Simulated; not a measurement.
# N2Ag2O2C2, PBE: a self-consistent calculation at fixed positions

Program: an electronic-structure code (development build), plane waves with its own PAW datasets. The cell matches entry 2310529 of the Crystallography Open Database, at 0.982 times its volume per atom.

## Input

Lengths are in Å, energies in eV and positions fractional. Keys for the starting density, mixing and convergence are left out.

```yaml
crystal:
  lattice:
    - [5.439836, 0.0, 0.0]
    - [0.0, 6.333389, 0.0]
    - [0.0, 0.0, 3.395301]
  atoms:
    - { symbol: "N", position: [0.7865, 0.25, 0.2211] }
    - { symbol: "N", position: [0.2135, 0.75, 0.7789] }
    - { symbol: Ag, position: [0.0, 0.0, 0.0] }
    - { symbol: Ag, position: [0.0, 0.5, 0.0] }
    - { symbol: O, position: [0.3772, 0.25, 0.4415] }
    - { symbol: O, position: [0.6228, 0.75, 0.5585] }
    - { symbol: C, position: [0.5792, 0.25, 0.3259] }
    - { symbol: C, position: [0.4208, 0.75, 0.6741] }
kpoints:
  mp_grid: { grid: [4, 3, 5], shift: [0.0, 0.5, 0.0] }
magnetization:
  spin_polarized: false
scf:
  occupations: { method: fermi_dirac }
  lower_state_search: "off"
hamiltonian:
  pseudopotentials: { kind: paw }
  xc: pbe
basis:
  ecutwfc: 420
```

## Result

- Free energy: -17582.6309 eV per cell, -2197.8289 eV per atom (its zero depends on the PAW datasets)
- Energy extrapolated to zero smearing: -17582.6309 eV per cell
- Valence electrons: 68
- k-points at the start of the run: 22
- Spin: not polarised

Electrons near each atom are the smooth valence density's integral over a sphere (radii in Å: N 1.02, Ag 1.40, O 0.95, C 1.06). The spheres may overlap, only waves up to 11 Å⁻¹ are summed, and the values aren't ionic charges.

| Atom | Electrons |
|---|---|
| N 1 | 5.46 |
| N 2 | 5.46 |
| Ag 3 | 18.06 |
| Ag 4 | 18.06 |
| O 5 | 6.03 |
| O 6 | 6.03 |
| C 7 | 5.79 |
| C 8 | 5.79 |

Long-wave Fourier components of the smooth valence density, as its integral over the cell times exp(-iG·r), in electrons:

| h k l | d, Å | Re | Im |
|---|---|---|---|
| 1 0 0 | 5.440 | 21.7 | 0.00 |
| 1 1 0 | 4.127 | 3.51 | 0.00 |
| 1 -1 0 | 4.127 | -3.51 | 0.00 |
| 0 0 1 | 3.395 | 17.6 | 0.00 |
| 0 2 0 | 3.167 | 5.44 | 0.00 |
| 0 1 1 | 2.992 | -13.6 | 0.00 |
| 0 1 -1 | 2.992 | 13.6 | 0.00 |
| 1 0 1 | 2.880 | 38.0 | 0.00 |
| 1 0 -1 | 2.880 | 26.2 | 0.00 |
| 1 2 0 | 2.737 | 31.5 | 0.00 |
| 1 -2 0 | 2.737 | 31.5 | 0.00 |
| 2 0 0 | 2.720 | 19.9 | 0.00 |
| 1 1 1 | 2.622 | 9.02 | 0.00 |
| 1 1 -1 | 2.622 | 1.94 | 0.00 |

This state isn't known to be the ground state.
